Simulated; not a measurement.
# I4Tl2Br2, r2SCAN: a self-consistent calculation at fixed positions

Program: an electronic-structure code (development build), plane waves with its own PAW datasets. The cell is a known structure type with other elements put in, at an estimated volume. It was generated, and needn't be a real material.

## Input

Lengths are in Å, energies in eV and positions fractional. Keys for the starting density, mixing and convergence are left out.

```yaml
crystal:
  lattice:
    - [-4.246354, 4.246354, 3.900128]
    - [4.246354, -4.246354, 3.900128]
    - [4.246354, 4.246354, -3.900128]
  atoms:
    - { symbol: I, position: [0.682, 0.182, 0.864] }
    - { symbol: I, position: [0.182, 0.318, 0.5] }
    - { symbol: I, position: [0.318, 0.818, 0.136] }
    - { symbol: I, position: [0.818, 0.682, 0.5] }
    - { symbol: Tl, position: [0.25, 0.25, 0.0] }
    - { symbol: Tl, position: [0.75, 0.75, 0.0] }
    - { symbol: Br, position: [0.25, 0.75, 0.5] }
    - { symbol: Br, position: [0.75, 0.25, 0.5] }
kpoints:
  mp_grid: { grid: [3, 3, 3], shift: [0.0, 0.0, 0.0] }
magnetization:
  spin_polarized: false
scf:
  occupations: { method: fermi_dirac }
  lower_state_search: "off"
hamiltonian:
  pseudopotentials: { kind: paw }
  xc: r2scan
basis:
  ecutwfc: 500
```

## Result

- Free energy: -58614.0775 eV per cell, -7326.7597 eV per atom (its zero depends on the PAW datasets)
- Energy extrapolated to zero smearing: -58613.9243 eV per cell
- Valence electrons: 108
- k-points at the start of the run: 6
- Spin: not polarised

Electrons near each atom are the smooth valence density's integral over a sphere (radii in Å: I 1.40, Tl 1.40, Br 1.40). The spheres may overlap, only waves up to 11 Å⁻¹ are summed, and the values aren't ionic charges.

| Atom | Electrons |
|---|---|
| I 1 | 15.01 |
| I 2 | 15.01 |
| I 3 | 15.01 |
| I 4 | 15.01 |
| Tl 5 | 11.10 |
| Tl 6 | 11.10 |
| Br 7 | 6.02 |
| Br 8 | 6.02 |

Long-wave Fourier components of the smooth valence density, as its integral over the cell times exp(-iG·r), in electrons:

| h k l | d, Å | Re | Im |
|---|---|---|---|
| 0 0 1 | 6.005 | 0.20 | 0.00 |
| 1 -1 0 | 6.005 | 0.20 | 0.00 |
| 1 -1 1 | 4.246 | -6.56 | 0.00 |
| 1 -1 -1 | 4.246 | -6.56 | 0.00 |
| 1 1 -1 | 3.900 | 23.2 | 0.00 |
| 1 0 1 | 3.415 | -30.6 | 0.00 |
| 0 1 1 | 3.415 | 30.6 | 0.00 |
| 0 1 -2 | 3.415 | -30.6 | 0.00 |
| 1 0 -2 | 3.415 | 30.6 | 0.00 |
| 1 -2 1 | 3.415 | 30.6 | 0.00 |
| 2 -1 0 | 3.415 | 30.6 | 0.00 |
| 1 -2 0 | 3.415 | -30.6 | 0.00 |
| 2 -1 -1 | 3.415 | -30.6 | 0.00 |
| 1 1 0 | 3.271 | -15.8 | 0.00 |

This state isn't known to be the ground state.
